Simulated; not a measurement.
# B2GdRh3, a composed functional: a self-consistent calculation at fixed positions

Program: an electronic-structure code (development build), plane waves with its own PAW datasets. The cell is strained, with displaced atoms. It was generated, and needn't be a real material.

## Input

Lengths are in Å, energies in eV and positions fractional. Keys for the starting density, mixing and convergence are left out.

```yaml
crystal:
  lattice:
    - [5.401737, -0.003776, 0.02437]
    - [-2.704139, 4.69731, -0.041554]
    - [0.014037, -0.019533, 3.126356]
  atoms:
    - { symbol: B, position: [0.294736, 0.650289, 0.109317], spin: 0.0 }
    - { symbol: B, position: [0.660762, 0.323325, 0.075077], spin: 0.0 }
    - { symbol: Gd, position: [0.007916, 0.002143, 0.032931], spin: 7.0 }
    - { symbol: Rh, position: [0.443703, 0.964907, 0.44267], spin: 1.0 }
    - { symbol: Rh, position: [0.458962, 0.533336, 0.549013], spin: 1.0 }
    - { symbol: Rh, position: [0.977076, 0.482271, 0.407341], spin: 1.0 }
kpoints:
  mp_grid: { grid: [2, 2, 4], shift: [0, 0, 0] }
magnetization:
  spin_polarized: true
scf:
  occupations: { method: cold, width: 0.0349 }
hamiltonian:
  pseudopotentials: { kind: paw }
  xc:
    exchange: pbe
    correlation: pbe
    exx: { coeff: 0.182, omega: 0.221 }
basis:
  ecutwfc: 420
```

## Result

The hybrid ran on the mesh above. Its free energy and density were then corrected to a 4×4×6 mesh, by adding the change that a PBE run showed between the two meshes.

- Free energy: -28859.7456 eV per cell, -4809.9576 eV per atom (its zero depends on the PAW datasets)
- Valence electrons: 75
- k-points at the start of the run: 12
- Spin: collinear
- Total spin moment of the cell: about 7.3 μB

Electrons near each atom are the smooth valence density's integral over a sphere (radii in Å: B 1.15, Gd 1.40, Rh 1.40). The spheres may overlap, only waves up to 11 Å⁻¹ are summed, and the values aren't ionic charges. The spin moments are the program's own, from other spheres that don't overlap.

| Atom | Electrons | Spin moment, μB |
|---|---|---|
| B 1 | 4.29 | 0.01 |
| B 2 | 3.20 | 0.01 |
| Gd 3 | 15.80 | 7.18 |
| Rh 4 | 17.01 | 0.00 |
| Rh 5 | 16.82 | 0.04 |
| Rh 6 | 17.21 | 0.05 |

Long-wave Fourier components of the smooth valence density, as its integral over the cell times exp(-iG·r), in electrons:

| h k l | d, Å | Re | Im |
|---|---|---|---|
| 0 1 0 | 4.695 | -2.23 | 4.06 |
| 1 -1 0 | 4.685 | -3.86 | 3.37 |
| 1 0 0 | 4.679 | -0.63 | -7.37 |
| 0 0 1 | 3.126 | -17.2 | -10.7 |
| 1 -2 0 | 2.710 | 4.01 | -6.36 |
| 1 1 0 | 2.707 | 3.59 | -7.46 |
| 2 -1 0 | 2.701 | 3.16 | -4.09 |
| 1 -1 1 | 2.617 | 14.6 | 6.94 |
| 0 1 -1 | 2.617 | 16.3 | -1.13 |
| 1 0 1 | 2.601 | 17.2 | -2.40 |
| 1 0 -1 | 2.598 | 17.3 | 9.90 |
| 0 1 1 | 2.587 | 15.5 | -5.23 |
| 1 -1 -1 | 2.584 | 18.0 | -12.9 |
| 0 2 0 | 2.348 | 30.5 | 1.62 |

This state isn't known to be the ground state.
